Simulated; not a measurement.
# Gd3Pd7P4, PBE: a self-consistent calculation at fixed positions

Program: an electronic-structure code (development build), plane waves with its own PAW datasets. The cell is strained, with displaced atoms. It was generated, and needn't be a real material.

## Input

Lengths are in Å, energies in eV and positions fractional. Keys for the starting density, mixing and convergence are left out.

```yaml
crystal:
  lattice:
    - [-0.083988, 3.936434, 0.014361]
    - [7.643974, -2.129388, -0.013784]
    - [-2.19065, 1.986593, -7.98002]
  atoms:
    - { symbol: Gd, position: [0.677423, 0.672073, 0.31495] }
    - { symbol: Gd, position: [0.317007, 0.322183, 0.682321] }
    - { symbol: Gd, position: [0.995683, 0.995917, 0.003509] }
    - { symbol: Pd, position: [0.507738, 0.281669, 0.263204] }
    - { symbol: Pd, position: [0.482899, 0.719918, 0.736271] }
    - { symbol: Pd, position: [0.312453, 0.97163, 0.36297] }
    - { symbol: Pd, position: [0.695404, 0.03167, 0.635612] }
    - { symbol: Pd, position: [0.162948, 0.420203, 0.085322] }
    - { symbol: Pd, position: [0.831959, 0.580534, 0.914635] }
    - { symbol: Pd, position: [0.00066, 0.499945, 0.503477] }
    - { symbol: P, position: [0.352715, 0.742158, 0.057862] }
    - { symbol: P, position: [0.668641, 0.251544, 0.935868] }
    - { symbol: P, position: [0.106075, 0.813471, 0.607737] }
    - { symbol: P, position: [0.879807, 0.182323, 0.395057] }
kpoints:
  mp_grid: { grid: [5, 3, 3], shift: [0.0, 0.5, 0.5] }
magnetization:
  spin_polarized: false
scf:
  occupations: { method: fermi_dirac }
  lower_state_search: "off"
hamiltonian:
  pseudopotentials: { kind: paw }
  xc: pbe
basis:
  ecutwfc: 420
```

## Result

- Free energy: -79821.0146 eV per cell, -5701.5010 eV per atom (its zero depends on the PAW datasets)
- Energy extrapolated to zero smearing: -79819.6933 eV per cell
- Valence electrons: 200
- k-points at the start of the run: 23
- Spin: not polarised

Electrons near each atom are the smooth valence density's integral over a sphere (radii in Å: Gd 1.40, Pd 1.40, P 1.39). The spheres may overlap, only waves up to 11 Å⁻¹ are summed, and the values aren't ionic charges.

| Atom | Electrons |
|---|---|
| Gd 1 | 15.92 |
| Gd 2 | 15.93 |
| Gd 3 | 15.87 |
| Pd 4 | 17.44 |
| Pd 5 | 17.46 |
| Pd 6 | 17.45 |
| Pd 7 | 17.45 |
| Pd 8 | 17.46 |
| Pd 9 | 17.47 |
| Pd 10 | 17.53 |
| P 11 | 4.76 |
| P 12 | 4.70 |
| P 13 | 4.89 |
| P 14 | 4.90 |

Long-wave Fourier components of the smooth valence density, as its integral over the cell times exp(-iG·r), in electrons:

| h k l | d, Å | Re | Im |
|---|---|---|---|
| 0 0 1 | 7.989 | -8.40 | 0.01 |
| 0 1 0 | 7.338 | -14.9 | -0.06 |
| 0 1 -1 | 6.274 | 1.31 | 1.16 |
| 0 1 1 | 4.818 | -20.1 | 0.81 |
| 0 0 2 | 3.994 | -3.26 | -1.47 |
| 0 1 -2 | 3.966 | 17.4 | 0.23 |
| 1 -1 1 | 3.787 | -5.27 | -1.05 |
| 1 0 0 | 3.721 | -6.48 | 0.13 |
| 0 2 -1 | 3.719 | -7.79 | 2.07 |
| 1 -1 0 | 3.684 | 5.96 | 0.69 |
| 0 2 0 | 3.669 | 17.1 | -0.51 |
| 1 0 1 | 3.601 | 9.76 | 1.60 |
| 1 -1 2 | 3.209 | 24.7 | 0.18 |
| 1 0 -1 | 3.183 | 24.1 | -0.27 |

This state isn't known to be the ground state.
